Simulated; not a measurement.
# Th2Mg4, PBE: a self-consistent calculation at fixed positions

Program: an electronic-structure code (development build), plane waves with its own PAW datasets. The cell is disordered. It was generated, and needn't be a real material.

## Input

Lengths are in Å, energies in eV and positions fractional. Keys for the starting density, mixing and convergence are left out.

```yaml
crystal:
  lattice:
    - [5.753111, 0.139198, 0.363385]
    - [-0.640047, 5.723667, 0.441782]
    - [-0.407557, -0.903986, 5.353744]
  atoms:
    - { symbol: Th, position: [0.17764, 0.229729, 0.325298] }
    - { symbol: Th, position: [0.504463, 0.703357, 0.096019] }
    - { symbol: Mg, position: [0.951105, 0.500366, 0.787435] }
    - { symbol: Mg, position: [0.678226, 0.211308, 0.067428] }
    - { symbol: Mg, position: [0.687464, 0.055225, 0.562393] }
    - { symbol: Mg, position: [0.138756, 0.957515, 0.794545] }
kpoints:
  mp_grid: { grid: [3, 3, 4], shift: [0.5, 0.5, 0.0] }
magnetization:
  spin_polarized: false
scf:
  occupations: { method: fermi_dirac }
  lower_state_search: "off"
hamiltonian:
  pseudopotentials: { kind: paw }
  xc: pbe
basis:
  ecutwfc: 420
```

## Result

- Free energy: -34158.9129 eV per cell, -5693.1521 eV per atom (its zero depends on the PAW datasets)
- Energy extrapolated to zero smearing: -34158.8096 eV per cell
- Valence electrons: 64
- k-points at the start of the run: 19
- Spin: not polarised

Electrons near each atom are the smooth valence density's integral over a sphere (radii in Å: Th 1.40, Mg 1.40). The spheres may overlap, only waves up to 11 Å⁻¹ are summed, and the values aren't ionic charges.

| Atom | Electrons |
|---|---|
| Th 1 | 8.53 |
| Th 2 | 8.50 |
| Mg 3 | 8.95 |
| Mg 4 | 9.15 |
| Mg 5 | 8.97 |
| Mg 6 | 8.99 |

Long-wave Fourier components of the smooth valence density, as its integral over the cell times exp(-iG·r), in electrons:

| h k l | d, Å | Re | Im |
|---|---|---|---|
| 1 0 0 | 5.745 | 2.12 | 4.62 |
| 0 1 0 | 5.737 | 8.80 | -9.56 |
| 0 0 1 | 5.425 | 7.38 | 4.67 |
| 1 -1 0 | 4.240 | -9.71 | 2.57 |
| 0 1 -1 | 4.115 | -0.43 | 1.67 |
| 1 0 -1 | 3.992 | -2.29 | -12.5 |
| 1 1 0 | 3.900 | 1.38 | -2.64 |
| 1 0 1 | 3.899 | -4.05 | 14.6 |
| 0 1 1 | 3.789 | -12.5 | 4.88 |
| 1 -1 1 | 3.414 | 6.20 | -13.6 |
| 1 1 -1 | 3.281 | 7.18 | -5.71 |
| 1 -1 -1 | 3.272 | -13.0 | 1.18 |
| 1 1 1 | 3.064 | 8.84 | -7.12 |
| 2 0 0 | 2.873 | -3.38 | -15.9 |

This state isn't known to be the ground state.
